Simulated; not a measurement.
# La4O4I4, r2SCAN: a self-consistent calculation at fixed positions

Program: an electronic-structure code (development build), plane waves with its own PAW datasets. The cell is a slab in vacuum. It was generated, and needn't be a real material.

## Input

Lengths are in Å, energies in eV and positions fractional. Keys for the starting density, mixing and convergence are left out.

```yaml
crystal:
  lattice:
    - [10.097621, 0.0, 0.0]
    - [-0.050992, 4.273175, 0.0]
    - [0.0, 0.0, 24.06091823]
  atoms:
    - { symbol: La, position: [0.878685, 0.50212, 0.35326998] }
    - { symbol: La, position: [0.045417, 0.484745, 0.51033893] }
    - { symbol: La, position: [0.18407, 0.005655, 0.38930676] }
    - { symbol: La, position: [0.350484, 0.995374, 0.54588673] }
    - { symbol: O, position: [0.152192, 0.989474, 0.49079296] }
    - { symbol: O, position: [0.324358, 0.99322, 0.64673003] }
    - { symbol: O, position: [0.068446, 0.498915, 0.41093381] }
    - { symbol: O, position: [0.239406, 0.486693, 0.56985217] }
    - { symbol: I, position: [0.441495, 0.495651, 0.43501353] }
    - { symbol: I, position: [0.606643, 0.500145, 0.59371422] }
    - { symbol: I, position: [0.785489, 0.990763, 0.46298798] }
    - { symbol: I, position: [0.952729, 0.985327, 0.62296982] }
kpoints:
  mp_grid: { grid: [2, 4, 1], shift: [0.5, 0.5, 0.0] }
magnetization:
  spin_polarized: false
scf:
  occupations: { method: fermi_dirac }
  lower_state_search: "off"
hamiltonian:
  pseudopotentials: { kind: paw }
  xc: r2scan
efield:
  axis: 3
  dipole_correction: true
basis:
  ecutwfc: 500
```

## Result

- Free energy: -57455.5679 eV per cell, -4787.9640 eV per atom (its zero depends on the PAW datasets)
- Energy extrapolated to zero smearing: -57455.3384 eV per cell
- Valence electrons: 136
- k-points at the start of the run: 4
- Spin: not polarised

Electrons near each atom are the smooth valence density's integral over a sphere (radii in Å: La 1.40, O 0.95, I 1.40). The spheres may overlap, only waves up to 11 Å⁻¹ are summed, and the values aren't ionic charges.

| Atom | Electrons |
|---|---|
| La 1 | 8.11 |
| La 2 | 8.16 |
| La 3 | 8.11 |
| La 4 | 8.15 |
| O 5 | 5.69 |
| O 6 | 5.24 |
| O 7 | 5.69 |
| O 8 | 5.56 |
| I 9 | 15.11 |
| I 10 | 15.00 |
| I 11 | 15.08 |
| I 12 | 14.97 |

Long-wave Fourier components of the smooth valence density, as its integral over the cell times exp(-iG·r), in electrons:

| h k l | d, Å | Re | Im |
|---|---|---|---|
| 0 0 1 | 24.061 | -114 | 2.87 |
| 0 0 2 | 12.030 | 60.8 | -3.77 |
| 1 0 0 | 10.097 | 12.5 | -6.80 |
| 1 0 1 | 9.310 | -8.17 | 1.41 |
| 1 0 -1 | 9.310 | -7.62 | 12.1 |
| 0 0 3 | 8.020 | -6.75 | 0.31 |
| 1 0 2 | 7.734 | 0.09 | 0.22 |
| 1 0 -2 | 7.734 | -3.31 | -12.8 |
| 1 0 3 | 6.280 | 4.47 | 1.20 |
| 1 0 -3 | 6.280 | 9.69 | 8.25 |
| 0 0 4 | 6.015 | -24.5 | 7.77 |
| 1 0 4 | 5.168 | -3.69 | -2.34 |
| 1 0 -4 | 5.168 | -2.65 | -2.02 |
| 2 0 0 | 5.048 | 5.11 | 8.54 |

This state isn't known to be the ground state.
